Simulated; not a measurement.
# Be2O2Br2, r2SCAN: a self-consistent calculation at fixed positions

Program: an electronic-structure code (development build), plane waves with its own PAW datasets. The cell is a known structure type with other elements put in, then strained and with its atoms displaced. It was generated, and needn't be a real material.

## Input

Lengths are in Å, energies in eV and positions fractional. Keys for the starting density, mixing and convergence are left out.

```yaml
crystal:
  lattice:
    - [3.683321, 0.003317, -0.013935]
    - [0.002775, 3.077758, -0.00405]
    - [-0.030156, -0.010476, 7.963517]
  atoms:
    - { symbol: Be, position: [0.272429, 0.256726, 0.118567] }
    - { symbol: Be, position: [0.756339, 0.714686, 0.902726] }
    - { symbol: O, position: [0.264693, 0.732513, 0.00102] }
    - { symbol: O, position: [0.760839, 0.322288, 0.053262] }
    - { symbol: Br, position: [0.17976, 0.703489, 0.318321] }
    - { symbol: Br, position: [0.760521, 0.304108, 0.662353] }
kpoints:
  mp_grid: { grid: [5, 6, 3], shift: [0.0, 0.5, 0.5] }
magnetization:
  spin_polarized: false
scf:
  occupations: { method: fermi_dirac }
  lower_state_search: "off"
hamiltonian:
  pseudopotentials: { kind: paw }
  xc: r2scan
basis:
  ecutwfc: 500
```

## Result

- Free energy: -6909.2076 eV per cell, -1151.5346 eV per atom (its zero depends on the PAW datasets)
- Energy extrapolated to zero smearing: -6909.1018 eV per cell
- Valence electrons: 30
- k-points at the start of the run: 45
- Spin: not polarised

Electrons near each atom are the smooth valence density's integral over a sphere (radii in Å: Be 1.31, O 0.95, Br 1.40). The spheres may overlap, only waves up to 11 Å⁻¹ are summed, and the values aren't ionic charges.

| Atom | Electrons |
|---|---|
| Be 1 | 2.79 |
| Be 2 | 2.20 |
| O 3 | 5.63 |
| O 4 | 5.61 |
| Br 5 | 6.11 |
| Br 6 | 6.02 |

Long-wave Fourier components of the smooth valence density, as its integral over the cell times exp(-iG·r), in electrons:

| h k l | d, Å | Re | Im |
|---|---|---|---|
| 0 0 1 | 7.963 | 7.94 | -2.48 |
| 0 0 2 | 3.982 | 4.79 | -3.89 |
| 1 0 0 | 3.683 | 1.66 | 0.30 |
| 1 0 -1 | 3.353 | 3.91 | 0.46 |
| 1 0 1 | 3.333 | -5.60 | -1.83 |
| 0 1 0 | 3.078 | -4.60 | 0.38 |
| 0 1 -1 | 2.873 | -4.40 | 0.33 |
| 0 1 1 | 2.868 | 1.13 | 1.35 |
| 1 0 -2 | 2.714 | -6.34 | -0.94 |
| 1 0 2 | 2.694 | 4.51 | -0.03 |
| 0 0 3 | 2.654 | 10.3 | -2.69 |
| 0 1 -2 | 2.438 | 4.09 | -0.31 |
| 0 1 2 | 2.432 | -6.24 | 1.92 |
| 1 1 0 | 2.364 | 9.20 | -1.38 |

This state isn't known to be the ground state.
